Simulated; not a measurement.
# I6Tl2Pb2, a composed functional: a self-consistent calculation at fixed positions

Program: an electronic-structure code (development build), plane waves with its own PAW datasets. The cell is strained, with displaced atoms. It was generated, and needn't be a real material.

## Input

Lengths are in Å, energies in eV and positions fractional. Keys for the starting density, mixing and convergence are left out.

```yaml
crystal:
  lattice:
    - [4.593321, -0.081924, -0.05585]
    - [2.428492, -7.313734, -0.090288]
    - [0.14318, -0.099354, -11.768884]
  atoms:
    - { symbol: I, position: [0.883374, 0.185291, 0.755823] }
    - { symbol: I, position: [0.015548, 0.856705, 0.223349] }
    - { symbol: Tl, position: [0.349291, 0.437592, 0.757584] }
    - { symbol: Tl, position: [0.71108, 0.541363, 0.287831] }
    - { symbol: I, position: [0.563615, 0.702056, 0.953393] }
    - { symbol: I, position: [0.432786, 0.217682, 0.426221] }
    - { symbol: I, position: [0.27251, 0.404704, 0.041798] }
    - { symbol: I, position: [0.630278, 0.737124, 0.53975] }
    - { symbol: Pb, position: [0.937236, 0.028327, 0.023364] }
    - { symbol: Pb, position: [0.931916, 0.003999, 0.504842] }
kpoints:
  mp_grid: { grid: [4, 3, 2], shift: [0.5, 0.0, 0.5] }
magnetization:
  spin_polarized: false
scf:
  occupations: { method: fermi_dirac }
  lower_state_search: "off"
hamiltonian:
  pseudopotentials: { kind: paw }
  xc: { exchange: rpbe, correlation: lyp }
basis:
  ecutwfc: 420
```

## Result

- Free energy: -91809.9617 eV per cell, -9180.9962 eV per atom (its zero depends on the PAW datasets)
- Energy extrapolated to zero smearing: -91809.9613 eV per cell
- Valence electrons: 156
- k-points at the start of the run: 12
- Spin: not polarised

Electrons near each atom are the smooth valence density's integral over a sphere (radii in Å: I 1.40, Tl 1.40, Pb 1.40). The spheres may overlap, only waves up to 11 Å⁻¹ are summed, and the values aren't ionic charges.

| Atom | Electrons |
|---|---|
| I 1 | 15.24 |
| I 2 | 15.22 |
| Tl 3 | 11.33 |
| Tl 4 | 11.16 |
| I 5 | 15.12 |
| I 6 | 15.28 |
| I 7 | 15.11 |
| I 8 | 15.17 |
| Pb 9 | 11.93 |
| Pb 10 | 12.09 |

Long-wave Fourier components of the smooth valence density, as the integral over the cell of the density times exp(-iG·r), in electrons:

| h k l | d, Å | Re | Im |
|---|---|---|---|
| 0 0 1 | 11.765 | 1.94 | -3.70 |
| 0 1 0 | 7.269 | 2.85 | 0.38 |
| 0 1 1 | 6.229 | 0.98 | -1.16 |
| 0 1 -1 | 6.139 | -29.1 | 7.07 |
| 0 0 2 | 5.883 | 20.3 | 3.57 |
| 0 1 2 | 4.610 | 20.7 | 4.92 |
| 0 1 -2 | 4.537 | 2.71 | 14.5 |
| 1 1 0 | 4.423 | 18.3 | 9.42 |
| 1 0 0 | 4.333 | -1.44 | 13.1 |
| 1 1 1 | 4.178 | 21.3 | 7.18 |
| 1 1 -1 | 4.102 | 0.28 | -5.21 |
| 1 0 1 | 4.090 | 5.78 | -21.2 |
| 1 0 -1 | 4.043 | 11.1 | -7.30 |
| 0 0 3 | 3.922 | 1.58 | -9.66 |

This state isn't known to be the ground state.
